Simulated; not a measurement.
# Zr2S2Ge2Y4Te2, a composed functional: a self-consistent calculation at fixed positions

Program: an electronic-structure code (development build), plane waves with its own PAW datasets. The cell is a stack of two films. It was generated, and needn't be a real material.

## Input

Lengths are in Å, energies in eV and positions fractional. Keys for the starting density, mixing and convergence are left out.

```yaml
crystal:
  lattice:
    - [3.527725, -0.016431, 0.217952]
    - [0.924628, -7.782135, 0.033692]
    - [0.66022, 0.031789, 11.299031]
  atoms:
    - { symbol: Zr, position: [0.046566, 0.341653, 0.221716] }
    - { symbol: Zr, position: [0.501834, 0.901505, 0.079534] }
    - { symbol: S, position: [0.93476, 0.978566, 0.258795] }
    - { symbol: S, position: [0.536429, 0.229917, 0.088809] }
    - { symbol: Ge, position: [0.508261, 0.579018, 0.264769] }
    - { symbol: Ge, position: [0.091295, 0.630148, 0.09659] }
    - { symbol: "Y", position: [0.668265, 0.195515, 0.427614] }
    - { symbol: "Y", position: [0.648806, 0.091231, 0.704128] }
    - { symbol: "Y", position: [0.055937, 0.498559, 0.619978] }
    - { symbol: "Y", position: [0.146682, 0.328421, 0.950314] }
    - { symbol: Te, position: [0.342939, 0.87733, 0.536929] }
    - { symbol: Te, position: [0.437231, 0.704275, 0.825938] }
kpoints:
  mp_grid: { grid: [5, 3, 2], shift: [0.0, 0.5, 0.0] }
magnetization:
  spin_polarized: false
scf:
  occupations: { method: fermi_dirac }
  lower_state_search: "off"
hamiltonian:
  pseudopotentials: { kind: paw }
  xc: { exchange: r2scan, correlation: pbesol }
basis:
  ecutwfc: 500
```

## Result

- Free energy: -48318.4214 eV per cell, -4026.5351 eV per atom (its zero depends on the PAW datasets)
- Energy extrapolated to zero smearing: -48318.2853 eV per cell
- Valence electrons: 140
- k-points at the start of the run: 16
- Spin: not polarised

Electrons near each atom are the smooth valence density's integral over a sphere (radii in Å: Zr 1.40, S 1.32, Ge 1.40, Y 1.40, Te 1.40). The spheres may overlap, only waves up to 11 Å⁻¹ are summed, and the values aren't ionic charges.

| Atom | Electrons |
|---|---|
| Zr 1 | 10.51 |
| Zr 2 | 9.88 |
| S 3 | 5.43 |
| S 4 | 5.95 |
| Ge 5 | 13.07 |
| Ge 6 | 13.21 |
| Y 7 | 8.97 |
| Y 8 | 8.80 |
| Y 9 | 8.71 |
| Y 10 | 9.12 |
| Te 11 | 14.23 |
| Te 12 | 14.10 |

Long-wave Fourier components of the smooth valence density, as its integral over the cell times exp(-iG·r), in electrons:

| h k l | d, Å | Re | Im |
|---|---|---|---|
| 0 0 1 | 11.237 | 8.51 | -13.9 |
| 0 1 0 | 7.778 | -8.19 | 9.85 |
| 0 1 -1 | 6.414 | -6.95 | -4.90 |
| 0 1 1 | 6.376 | -20.5 | 14.1 |
| 0 0 2 | 5.618 | -4.62 | -20.8 |
| 0 1 -2 | 4.568 | 8.34 | 0.33 |
| 0 1 2 | 4.541 | 20.4 | -2.47 |
| 0 2 0 | 3.889 | -4.40 | -5.17 |
| 0 0 3 | 3.746 | -10.5 | 4.17 |
| 0 2 -1 | 3.682 | -11.6 | 0.63 |
| 0 2 1 | 3.668 | -11.3 | -10.6 |
| 1 0 0 | 3.483 | -14.8 | -14.9 |
| 1 0 1 | 3.445 | 8.20 | -13.3 |
| 0 1 -3 | 3.383 | -4.19 | -2.54 |

This state isn't known to be the ground state.
